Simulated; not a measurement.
# Co2Fe2, PBE: a self-consistent calculation at fixed positions

Program: an electronic-structure code (development build), plane waves with its own PAW datasets. The cell is strained, with displaced atoms. It was generated, and needn't be a real material.

## Input

Lengths are in Å, energies in eV and positions fractional. Keys for the starting density, mixing and convergence are left out.

```yaml
crystal:
  lattice:
    - [5.86826, 0.106171, 0.075177]
    - [0.053086, 3.027856, 0.017275]
    - [0.037589, 0.017275, 2.866019]
  atoms:
    - { symbol: Co, position: [0.997492, 0.002051, 0.0093] }
    - { symbol: Co, position: [0.491172, 0.992695, 0.010773] }
    - { symbol: Fe, position: [0.250786, 0.531592, 0.485607] }
    - { symbol: Fe, position: [0.749987, 0.479619, 0.501923] }
kpoints:
  mp_grid: { grid: [3, 6, 6], shift: [0.0, 0.0, 0.5] }
magnetization:
  spin_polarized: false
scf:
  occupations: { method: fermi_dirac }
  lower_state_search: "off"
hamiltonian:
  pseudopotentials: { kind: paw }
  xc: pbe
basis:
  ecutwfc: 420
```

## Result

- Free energy: -19210.5908 eV per cell, -4802.6477 eV per atom (its zero depends on the PAW datasets)
- Energy extrapolated to zero smearing: -19210.3333 eV per cell
- Valence electrons: 66
- k-points at the start of the run: 54
- Spin: not polarised

Electrons near each atom are the smooth valence density's integral over a sphere (radii in Å: Co 1.39, Fe 1.40). The spheres may overlap, only waves up to 11 Å⁻¹ are summed, and the values aren't ionic charges.

| Atom | Electrons |
|---|---|
| Co 1 | 16.65 |
| Co 2 | 16.64 |
| Fe 3 | 15.71 |
| Fe 4 | 15.66 |

Long-wave Fourier components of the smooth valence density, as its integral over the cell times exp(-iG·r), in electrons:

| h k l | d, Å | Re | Im |
|---|---|---|---|
| 1 0 0 | 5.864 | -0.05 | -0.62 |
| 0 1 0 | 3.026 | 2.62 | 1.22 |
| 2 0 0 | 2.932 | 2.24 | 1.89 |
| 0 0 1 | 2.865 | 2.34 | -2.44 |
| 1 1 0 | 2.729 | 3.62 | -1.31 |
| 1 -1 0 | 2.651 | -3.39 | 0.11 |
| 1 0 1 | 2.601 | -1.03 | -0.39 |
| 1 0 -1 | 2.549 | 1.16 | -0.60 |
| 2 1 0 | 2.144 | 37.6 | 1.06 |
| 0 1 1 | 2.092 | 37.1 | -0.85 |
| 2 0 1 | 2.076 | 36.9 | 0.75 |
| 2 -1 0 | 2.070 | 36.6 | 1.59 |
| 0 1 -1 | 2.069 | 36.3 | 0.31 |
| 2 0 -1 | 2.023 | 35.9 | 1.83 |

This state isn't known to be the ground state.
